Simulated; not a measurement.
# SbNaF6, a composed functional: a self-consistent calculation at fixed positions

Program: an electronic-structure code (development build), plane waves with its own PAW datasets. The cell matches entry 2101697 of the Crystallography Open Database, at 1.010 times its volume per atom.

## Input

Lengths are in Å, energies in eV and positions fractional. Keys for the starting density, mixing and convergence are left out.

```yaml
crystal:
  lattice:
    - [0.0, 4.113122, 4.113122]
    - [4.113122, 0.0, 4.113122]
    - [4.113122, 4.113122, 0.0]
  atoms:
    - { symbol: Sb, position: [0.0, 0.0, 0.0] }
    - { symbol: Na, position: [0.5, 0.5, 0.5] }
    - { symbol: F, position: [0.774, 0.226, 0.226] }
    - { symbol: F, position: [0.226, 0.774, 0.226] }
    - { symbol: F, position: [0.226, 0.774, 0.774] }
    - { symbol: F, position: [0.774, 0.226, 0.774] }
    - { symbol: F, position: [0.226, 0.226, 0.774] }
    - { symbol: F, position: [0.774, 0.774, 0.226] }
kpoints:
  mp_grid: { grid: [4, 4, 4], shift: [0.0, 0.0, 0.0] }
magnetization:
  spin_polarized: false
scf:
  occupations: { method: fermi_dirac, width: 0.0687 }
  lower_state_search: "off"
hamiltonian:
  pseudopotentials: { kind: paw }
  xc: { exchange: r2scan, correlation: pbe }
basis:
  ecutwfc: 500
```

## Result

- Free energy: -12850.7420 eV per cell, -1606.3427 eV per atom (its zero depends on the PAW datasets)
- Energy extrapolated to zero smearing: -12850.7420 eV per cell
- Valence electrons: 66
- k-points at the start of the run: 8
- Spin: not polarised

Electrons near each atom are the smooth valence density's integral over a sphere (radii in Å: Sb 1.40, Na 1.40, F 0.96). The spheres may overlap, only waves up to 11 Å⁻¹ are summed, and the values aren't ionic charges.

| Atom | Electrons |
|---|---|
| Sb 1 | 14.69 |
| Na 2 | 8.38 |
| F 3 | 6.82 |
| F 4 | 6.82 |
| F 5 | 6.82 |
| F 6 | 6.82 |
| F 7 | 6.82 |
| F 8 | 6.82 |

Long-wave Fourier components of the smooth valence density, as its integral over the cell times exp(-iG·r), in electrons:

| h k l | d, Å | Re | Im |
|---|---|---|---|
| 0 0 1 | 4.749 | 9.40 | 0.00 |
| 0 1 0 | 4.749 | 9.40 | 0.00 |
| 1 0 0 | 4.749 | 9.40 | 0.00 |
| 1 1 1 | 4.749 | 9.40 | 0.00 |
| 0 1 1 | 4.113 | 30.8 | 0.00 |
| 1 0 1 | 4.113 | 30.8 | 0.00 |
| 1 1 0 | 4.113 | 30.8 | 0.00 |
| 0 1 -1 | 2.908 | 5.13 | 0.00 |
| 1 0 -1 | 2.908 | 5.13 | 0.00 |
| 1 1 2 | 2.908 | 5.13 | 0.00 |
| 1 2 1 | 2.908 | 5.13 | 0.00 |
| 1 -1 0 | 2.908 | 5.13 | 0.00 |
| 2 1 1 | 2.908 | 5.13 | 0.00 |
| 0 1 2 | 2.480 | -0.03 | 0.00 |

This state isn't known to be the ground state.
